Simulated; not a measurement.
# RhSb2F12, a composed functional: a self-consistent calculation at fixed positions

Program: an electronic-structure code (development build), plane waves with its own PAW datasets. The cell is a known structure type with other elements put in, then strained and with its atoms displaced. It was generated, and needn't be a real material.

## Input

Lengths are in Å, energies in eV and positions fractional. Keys for the starting density, mixing and convergence are left out.

```yaml
crystal:
  lattice:
    - [5.246925, 0.021758, -0.022074]
    - [2.316065, 4.9521, 0.009582]
    - [0.124619, 2.327172, 8.484638]
  atoms:
    - { symbol: Rh, position: [0.478114, 0.524033, 0.504774] }
    - { symbol: Sb, position: [0.741769, 0.025897, 0.22261] }
    - { symbol: Sb, position: [0.261136, 0.97878, 0.770618] }
    - { symbol: F, position: [0.299553, 0.227893, 0.196056] }
    - { symbol: F, position: [0.68529, 0.728876, 0.791166] }
    - { symbol: F, position: [0.754348, 0.263781, 0.359799] }
    - { symbol: F, position: [0.224551, 0.733942, 0.609654] }
    - { symbol: F, position: [0.696195, 0.756509, 0.136465] }
    - { symbol: F, position: [0.319516, 0.237891, 0.85415] }
    - { symbol: F, position: [0.823147, 0.218287, 0.101814] }
    - { symbol: F, position: [0.263185, 0.748925, 0.957382] }
    - { symbol: F, position: [0.696106, 0.739342, 0.433931] }
    - { symbol: F, position: [0.369691, 0.201615, 0.582625] }
    - { symbol: F, position: [0.126135, 0.771551, 0.287416] }
    - { symbol: F, position: [0.878835, 0.18169, 0.716708] }
kpoints:
  mp_grid: { grid: [4, 4, 2], shift: [0.5, 0.5, 0.5] }
magnetization:
  spin_polarized: false
scf:
  occupations: { method: fermi_dirac }
  lower_state_search: "off"
hamiltonian:
  pseudopotentials: { kind: paw }
  xc: { exchange: r2scan, correlation: pbe }
basis:
  ecutwfc: 500
```

## Result

- Free energy: -29122.0065 eV per cell, -1941.4671 eV per atom (its zero depends on the PAW datasets)
- Energy extrapolated to zero smearing: -29121.9439 eV per cell
- Valence electrons: 131
- k-points at the start of the run: 16
- Spin: not polarised

Electrons near each atom are the smooth valence density's integral over a sphere (radii in Å: Rh 1.40, Sb 1.40, F 0.96). The spheres may overlap, only waves up to 11 Å⁻¹ are summed, and the values aren't ionic charges.

| Atom | Electrons |
|---|---|
| Rh 1 | 16.45 |
| Sb 2 | 15.33 |
| Sb 3 | 13.99 |
| F 4 | 6.68 |
| F 5 | 6.69 |
| F 6 | 6.76 |
| F 7 | 6.84 |
| F 8 | 6.75 |
| F 9 | 6.78 |
| F 10 | 7.19 |
| F 11 | 6.80 |
| F 12 | 6.75 |
| F 13 | 6.78 |
| F 14 | 6.79 |
| F 15 | 6.79 |

Long-wave Fourier components of the smooth valence density, as its integral over the cell times exp(-iG·r), in electrons:

| h k l | d, Å | Re | Im |
|---|---|---|---|
| 0 0 1 | 8.476 | -11.7 | -1.61 |
| 0 1 0 | 4.761 | 14.5 | 2.75 |
| 0 1 1 | 4.728 | 14.6 | -2.45 |
| 1 0 0 | 4.716 | -18.1 | -1.19 |
| 1 1 0 | 4.470 | 15.4 | -1.55 |
| 1 0 -1 | 4.324 | -15.7 | 4.22 |
| 0 0 2 | 4.238 | -17.0 | -5.81 |
| 1 1 1 | 4.223 | 9.44 | -4.91 |
| 1 0 1 | 3.944 | 40.1 | -4.05 |
| 0 1 -1 | 3.744 | 17.5 | -2.92 |
| 1 1 -1 | 3.731 | -34.5 | -0.57 |
| 0 1 2 | 3.696 | -39.7 | 4.43 |
| 1 0 -2 | 3.336 | -18.4 | -4.07 |
| 1 1 2 | 3.335 | 18.4 | -1.39 |

This state isn't known to be the ground state.
